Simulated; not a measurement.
# NOH, PBE: a self-consistent calculation at fixed positions

Program: an electronic-structure code (development build), plane waves with its own PAW datasets. The system is an isolated atom, molecule or cluster in a periodic box.

## Input

Lengths are in Å, energies in eV and positions fractional. Keys for the starting density, mixing and convergence are left out.

```yaml
crystal:
  lattice:
    - [8.517271, 0.0, 0.0]
    - [0.0, 9.785813, 0.0]
    - [0.0, 0.0, 8.406059]
  atoms:
    - { symbol: "N", position: [0.462976321, 0.512499639, 0.469101536] }
    - { symbol: O, position: [0.497781095, 0.402960397, 0.530898464] }
    - { symbol: H, position: [0.537023679, 0.597039603, 0.488685492] }
kpoints:
  mp_grid: { grid: [1, 1, 1], shift: [0.0, 0.0, 0.0] }
magnetization:
  spin_polarized: false
scf:
  occupations: { method: fermi_dirac }
  lower_state_search: "off"
hamiltonian:
  pseudopotentials: { kind: paw }
  xc: pbe
basis:
  ecutwfc: 420
```

## Result

- Free energy: -963.7464 eV per cell, -321.2488 eV per atom (its zero depends on the PAW datasets)
- Energy extrapolated to zero smearing: -963.7346 eV per cell
- Valence electrons: 12
- k-points at the start of the run: 1
- Spin: not polarised

Electrons near each atom are the smooth valence density's integral over a sphere (radii in Å: N 1.02, O 0.95, H 0.66). The spheres may overlap, only waves up to 11 Å⁻¹ are summed, and the values aren't ionic charges.

| Atom | Electrons |
|---|---|
| N 1 | 5.50 |
| O 2 | 5.86 |
| H 3 | 0.92 |

Long-wave Fourier components of the smooth valence density, as its integral over the cell times exp(-iG·r), in electrons:

| h k l | d, Å | Re | Im |
|---|---|---|---|
| 0 1 0 | 9.786 | -10.3 | -2.56 |
| 1 0 0 | 8.517 | -11.2 | -1.06 |
| 0 0 1 | 8.406 | -11.2 | 0.12 |
| 1 1 0 | 6.425 | 9.54 | 3.49 |
| 1 -1 0 | 6.425 | 9.65 | -1.45 |
| 0 1 1 | 6.377 | 10.3 | 2.46 |
| 0 1 -1 | 6.377 | 8.83 | 2.32 |
| 1 0 1 | 5.983 | 10.2 | 0.81 |
| 1 0 -1 | 5.983 | 10.7 | 1.13 |
| 1 1 1 | 5.104 | -9.34 | -3.28 |
| 1 1 -1 | 5.104 | -8.44 | -3.21 |
| 1 -1 1 | 5.104 | -8.03 | 1.37 |
| 1 -1 -1 | 5.104 | -9.96 | 1.38 |
| 0 2 0 | 4.893 | 6.24 | 3.64 |

This state isn't known to be the ground state.
